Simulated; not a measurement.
# Cu2PrSi2, r2SCAN: a self-consistent calculation at fixed positions

Program: an electronic-structure code (development build), plane waves with its own PAW datasets. The cell is a known structure type with other elements put in, at an estimated volume. It was generated, and needn't be a real material.

## Input

Lengths are in Å, energies in eV and positions fractional. Keys for the starting density, mixing and convergence are left out.

```yaml
crystal:
  lattice:
    - [0.0, 4.240683, 0.0]
    - [4.240683, 0.0, 0.0]
    - [2.120341, 2.120341, -4.984767]
  atoms:
    - { symbol: Cu, position: [0.75, 0.25, 0.5] }
    - { symbol: Cu, position: [0.25, 0.75, 0.5] }
    - { symbol: Pr, position: [0.0, 0.0, 0.0] }
    - { symbol: Si, position: [0.375, 0.375, 0.25] }
    - { symbol: Si, position: [0.625, 0.625, 0.75] }
kpoints:
  mp_grid: { grid: [5, 5, 4], shift: [0.0, 0.0, 0.0] }
magnetization:
  spin_polarized: false
scf:
  occupations: { method: fermi_dirac, width: 0.0923 }
  lower_state_search: standard
hamiltonian:
  pseudopotentials: { kind: paw }
  xc: r2scan
basis:
  ecutwfc: 500
```

## Result

- Free energy: -21490.7783 eV per cell, -4298.1557 eV per atom (its zero depends on the PAW datasets)
- Energy extrapolated to zero smearing: -21490.6306 eV per cell
- Valence electrons: 59
- k-points at the start of the run: 33
- Spin: not polarised

Electrons near each atom are the smooth valence density's integral over a sphere (radii in Å: Cu 1.40, Pr 1.40, Si 1.40). The spheres may overlap, only waves up to 11 Å⁻¹ are summed, and the values aren't ionic charges.

| Atom | Electrons |
|---|---|
| Cu 1 | 18.71 |
| Cu 2 | 18.71 |
| Pr 3 | 10.37 |
| Si 4 | 3.47 |
| Si 5 | 3.47 |

Long-wave Fourier components of the smooth valence density, as its integral over the cell times exp(-iG·r), in electrons:

| h k l | d, Å | Re | Im |
|---|---|---|---|
| 0 0 1 | 4.985 | -25.0 | 0.00 |
| 0 1 0 | 3.902 | 4.85 | 0.00 |
| 0 1 1 | 3.902 | 4.85 | 0.00 |
| 1 0 0 | 3.902 | 4.85 | 0.00 |
| 1 0 1 | 3.902 | 4.85 | 0.00 |
| 1 1 1 | 2.999 | -21.6 | 0.00 |
| 1 -1 0 | 2.999 | -21.6 | 0.00 |
| 0 1 2 | 2.616 | 5.38 | 0.00 |
| 0 1 -1 | 2.616 | 5.38 | 0.00 |
| 1 0 2 | 2.616 | 5.38 | 0.00 |
| 1 0 -1 | 2.616 | 5.38 | 0.00 |
| 1 1 0 | 2.570 | 31.2 | 0.00 |
| 1 1 2 | 2.570 | 31.2 | 0.00 |
| 1 -1 1 | 2.570 | 31.2 | 0.00 |

This state isn't known to be the ground state.
